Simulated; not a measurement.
# Ga3, r2SCAN: a self-consistent calculation at fixed positions

Program: an electronic-structure code (development build), plane waves with its own PAW datasets. The cell is a crystal's, with a point defect. It was generated, and needn't be a real material.

## Input

Lengths are in Å, energies in eV and positions fractional. Keys for the starting density, mixing and convergence are left out.

```yaml
crystal:
  lattice:
    - [3.881844, -0.000666, 0.11271]
    - [-0.000666, 4.335378, -0.086268]
    - [0.11271, -0.086268, 4.100668]
  atoms:
    - { symbol: Ga, position: [0.886027, 0.45013, 0.5211] }
    - { symbol: Ga, position: [0.417425, 0.952514, 0.458306] }
    - { symbol: Ga, position: [0.597323, 0.464658, 0.025463] }
kpoints:
  mp_grid: { grid: [5, 4, 5], shift: [0.5, 0.5, 0.0] }
magnetization:
  spin_polarized: false
scf:
  occupations: { method: fermi_dirac, width: 0.0116 }
  lower_state_search: "off"
hamiltonian:
  pseudopotentials: { kind: paw }
  xc: r2scan
basis:
  ecutwfc: 500
```

## Result

- Free energy: -11369.6047 eV per cell, -3789.8682 eV per atom (its zero depends on the PAW datasets)
- Energy extrapolated to zero smearing: -11369.6043 eV per cell
- Valence electrons: 39
- k-points at the start of the run: 50
- Spin: not polarised

Electrons near each atom are the smooth valence density's integral over a sphere (radii in Å: Ga 1.40). The spheres may overlap, only waves up to 11 Å⁻¹ are summed, and the values aren't ionic charges.

| Atom | Electrons |
|---|---|
| Ga 1 | 12.08 |
| Ga 2 | 11.73 |
| Ga 3 | 12.03 |

Long-wave Fourier components of the smooth valence density, as its integral over the cell times exp(-iG·r), in electrons:

| h k l | d, Å | Re | Im |
|---|---|---|---|
| 0 1 0 | 4.333 | -10.4 | -2.52 |
| 0 0 1 | 4.093 | -10.1 | -2.99 |
| 1 0 0 | 3.877 | -9.50 | 7.58 |
| 0 1 -1 | 3.038 | -9.32 | 0.22 |
| 0 1 1 | 2.916 | -7.63 | -3.67 |
| 1 0 1 | 2.898 | -7.43 | 7.56 |
| 1 1 0 | 2.891 | -2.36 | -17.5 |
| 1 -1 0 | 2.887 | -10.8 | -12.0 |
| 1 0 -1 | 2.739 | -5.05 | -0.53 |
| 1 -1 1 | 2.440 | 19.1 | -0.82 |
| 1 1 1 | 2.378 | 15.3 | 8.95 |
| 1 1 -1 | 2.345 | 17.3 | 9.44 |
| 1 -1 -1 | 2.286 | 20.1 | -1.20 |
| 0 2 0 | 2.166 | 18.7 | 11.6 |

This state isn't known to be the ground state.
